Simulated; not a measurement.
# Cu5Gd, r2SCAN: a self-consistent calculation at fixed positions

Program: an electronic-structure code (development build), plane waves with its own PAW datasets. The cell is strained, with displaced atoms. It was generated, and needn't be a real material.

## Input

Lengths are in Å, energies in eV and positions fractional. Keys for the starting density, mixing and convergence are left out.

```yaml
crystal:
  lattice:
    - [4.95066, -0.070597, -0.009931]
    - [-2.536469, 4.411269, 0.14509]
    - [-0.008167, 0.133058, 4.006384]
  atoms:
    - { symbol: Cu, position: [0.493262, 0.979165, 0.51246] }
    - { symbol: Cu, position: [0.469619, 0.490854, 0.451175] }
    - { symbol: Cu, position: [0.040232, 0.559593, 0.499996] }
    - { symbol: Cu, position: [0.327175, 0.627535, 0.998445] }
    - { symbol: Cu, position: [0.647109, 0.32363, 0.936711] }
    - { symbol: Gd, position: [0.061516, 0.034978, 0.017604] }
kpoints:
  mp_grid: { grid: [4, 4, 5], shift: [0.0, 0.0, 0.0] }
magnetization:
  spin_polarized: false
scf:
  occupations: { method: fermi_dirac, width: 0.033 }
  lower_state_search: standard
hamiltonian:
  pseudopotentials: { kind: paw }
  xc: r2scan
basis:
  ecutwfc: 500
```

## Result

- Free energy: -42493.8168 eV per cell, -7082.3028 eV per atom (its zero depends on the PAW datasets)
- Energy extrapolated to zero smearing: -42493.8059 eV per cell
- Valence electrons: 113
- k-points at the start of the run: 42
- Spin: not polarised

Electrons near each atom are the smooth valence density's integral over a sphere (radii in Å: Cu 1.40, Gd 1.40). The spheres may overlap, only waves up to 11 Å⁻¹ are summed, and the values aren't ionic charges.

| Atom | Electrons |
|---|---|
| Cu 1 | 18.89 |
| Cu 2 | 19.02 |
| Cu 3 | 18.93 |
| Cu 4 | 19.06 |
| Cu 5 | 18.78 |
| Gd 6 | 16.01 |

Long-wave Fourier components of the smooth valence density, as its integral over the cell times exp(-iG·r), in electrons:

| h k l | d, Å | Re | Im |
|---|---|---|---|
| 0 1 0 | 4.368 | -21.4 | 1.39 |
| 1 -1 0 | 4.359 | -15.8 | 0.30 |
| 1 0 0 | 4.255 | -22.1 | -14.5 |
| 0 0 1 | 4.000 | -3.80 | 1.39 |
| 0 1 1 | 3.050 | 11.6 | -8.59 |
| 1 -1 -1 | 3.000 | 9.79 | 7.96 |
| 1 0 1 | 2.958 | 3.16 | -0.52 |
| 1 -1 1 | 2.897 | 19.8 | -10.3 |
| 1 0 -1 | 2.873 | 14.0 | 2.17 |
| 0 1 -1 | 2.859 | 2.58 | -11.8 |
| 1 -2 0 | 2.541 | 19.7 | 2.87 |
| 1 1 0 | 2.479 | 21.9 | 9.87 |
| 2 -1 0 | 2.475 | 21.0 | -7.43 |
| 1 -2 -1 | 2.204 | 42.9 | -19.2 |

This state isn't known to be the ground state.
